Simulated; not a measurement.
# Tb2V2O8, PBE: a self-consistent calculation at fixed positions

Program: an electronic-structure code (development build), plane waves with its own PAW datasets. The cell matches entry 1521406 of the Crystallography Open Database, at 1.034 times its volume per atom.

## Input

Lengths are in Å, energies in eV and positions fractional. Keys for the starting density, mixing and convergence are left out.

```yaml
crystal:
  lattice:
    - [0.0, 5.070917, 3.193227]
    - [0.0, -5.070917, 3.193227]
    - [5.177098, 0.0, -3.193227]
  atoms:
    - { symbol: Tb, position: [0.875, 0.625, 0.25] }
    - { symbol: Tb, position: [0.125, 0.375, 0.75] }
    - { symbol: V, position: [0.375, 0.125, 0.25] }
    - { symbol: V, position: [0.625, 0.875, 0.75] }
    - { symbol: O, position: [0.1987, 0.1349, 0.4324] }
    - { symbol: O, position: [0.2025, 0.7663, 0.0676] }
    - { symbol: O, position: [0.7337, 0.2975, 0.4324] }
    - { symbol: O, position: [0.3651, 0.3013, 0.0676] }
    - { symbol: O, position: [0.8013, 0.8651, 0.5676] }
    - { symbol: O, position: [0.7975, 0.2337, 0.9324] }
    - { symbol: O, position: [0.2663, 0.7025, 0.5676] }
    - { symbol: O, position: [0.6349, 0.6987, 0.9324] }
kpoints:
  mp_grid: { grid: [4, 4, 4], shift: [0.0, 0.0, 0.0] }
magnetization:
  spin_polarized: false
scf:
  occupations: { method: fermi_dirac }
  lower_state_search: "off"
hamiltonian:
  pseudopotentials: { kind: paw }
  xc: pbe
basis:
  ecutwfc: 420
```

## Result

- Free energy: -30256.0938 eV per cell, -2521.3412 eV per atom (its zero depends on the PAW datasets)
- Energy extrapolated to zero smearing: -30255.2405 eV per cell
- Valence electrons: 112
- k-points at the start of the run: 18
- Spin: not polarised

Electrons near each atom are the smooth valence density's integral over a sphere (radii in Å: Tb 1.40, V 1.40, O 0.95). The spheres may overlap, only waves up to 11 Å⁻¹ are summed, and the values aren't ionic charges.

| Atom | Electrons |
|---|---|
| Tb 1 | 16.78 |
| Tb 2 | 16.78 |
| V 3 | 14.46 |
| V 4 | 14.46 |
| O 5 | 5.70 |
| O 6 | 5.70 |
| O 7 | 5.70 |
| O 8 | 5.70 |
| O 9 | 5.70 |
| O 10 | 5.70 |
| O 11 | 5.70 |
| O 12 | 5.70 |

Long-wave Fourier components of the smooth valence density, as its integral over the cell times exp(-iG·r), in electrons:

| h k l | d, Å | Re | Im |
|---|---|---|---|
| 1 0 0 | 4.791 | 4.83 | 0.00 |
| 0 1 0 | 4.791 | -4.83 | 0.00 |
| 0 1 -1 | 4.791 | -4.83 | 0.00 |
| 1 0 -1 | 4.791 | -4.83 | 0.00 |
| 1 -1 1 | 3.623 | -50.8 | 0.00 |
| 1 -1 -1 | 3.623 | 50.8 | 0.00 |
| 0 1 1 | 2.909 | -6.01 | 0.00 |
| 0 1 -2 | 2.909 | -6.01 | 0.00 |
| 1 0 1 | 2.909 | -6.01 | 0.00 |
| 1 0 -2 | 2.909 | 6.01 | 0.00 |
| 1 -2 0 | 2.871 | 5.33 | 0.00 |
| 2 -1 0 | 2.871 | -5.33 | 0.00 |
| 1 -2 1 | 2.871 | -5.33 | 0.00 |
| 2 -1 -1 | 2.871 | -5.33 | 0.00 |

This state isn't known to be the ground state.
